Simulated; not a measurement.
# Se4P2Cd, a composed functional: a self-consistent calculation at fixed positions

Program: an electronic-structure code (development build), plane waves with its own PAW datasets. The cell is a known structure type with other elements put in, at an estimated volume. It was generated, and needn't be a real material.

## Input

Lengths are in Å, energies in eV and positions fractional. Keys for the starting density, mixing and convergence are left out.

```yaml
crystal:
  lattice:
    - [0.0, 5.818988, 0.0]
    - [5.818988, 0.0, 0.0]
    - [2.909494, 2.909494, -5.435986]
  atoms:
    - { symbol: Se, position: [0.39, 0.38, 0.74] }
    - { symbol: Se, position: [0.62, 0.13, 0.26] }
    - { symbol: Se, position: [0.87, 0.88, 0.74] }
    - { symbol: Se, position: [0.12, 0.61, 0.26] }
    - { symbol: P, position: [0.75, 0.25, 0.5] }
    - { symbol: P, position: [0.5, 0.5, 0.0] }
    - { symbol: Cd, position: [0.0, 0.0, 0.0] }
kpoints:
  mp_grid: { grid: [4, 4, 4], shift: [0.0, 0.0, 0.5] }
magnetization:
  spin_polarized: false
scf:
  occupations: { method: fermi_dirac }
  lower_state_search: "off"
hamiltonian:
  pseudopotentials: { kind: paw }
  xc: { exchange: rpbe, correlation: pbe }
basis:
  ecutwfc: 420
```

## Result

- Free energy: -31679.6842 eV per cell, -4525.6692 eV per atom (its zero depends on the PAW datasets)
- Energy extrapolated to zero smearing: -31679.6517 eV per cell
- Valence electrons: 94
- k-points at the start of the run: 12
- Spin: not polarised

Electrons near each atom are the smooth valence density's integral over a sphere (radii in Å: Se 1.40, P 1.39, Cd 1.40). The spheres may overlap, only waves up to 11 Å⁻¹ are summed, and the values aren't ionic charges.

| Atom | Electrons |
|---|---|
| Se 1 | 15.05 |
| Se 2 | 15.05 |
| Se 3 | 15.05 |
| Se 4 | 15.05 |
| P 5 | 4.43 |
| P 6 | 4.30 |
| Cd 7 | 18.91 |

Long-wave Fourier components of the smooth valence density, as its integral over the cell times exp(-iG·r), in electrons:

| h k l | d, Å | Re | Im |
|---|---|---|---|
| 0 0 1 | 5.436 | 13.8 | 0.00 |
| 0 1 0 | 5.130 | 12.5 | -4.60 |
| 0 1 1 | 5.130 | 12.5 | 4.60 |
| 1 0 0 | 5.130 | 12.5 | 4.60 |
| 1 0 1 | 5.130 | 12.5 | -4.60 |
| 1 1 1 | 4.115 | 15.7 | 0.00 |
| 1 -1 0 | 4.115 | 15.7 | 0.00 |
| 1 1 0 | 3.281 | 18.2 | 45.8 |
| 1 1 2 | 3.281 | 18.2 | -45.8 |
| 1 -1 1 | 3.281 | 18.2 | 45.8 |
| 1 -1 -1 | 3.281 | 18.2 | -45.8 |
| 0 1 2 | 3.076 | 13.0 | -0.73 |
| 0 1 -1 | 3.076 | 13.0 | 0.73 |
| 1 0 2 | 3.076 | 13.0 | 0.73 |

This state isn't known to be the ground state.
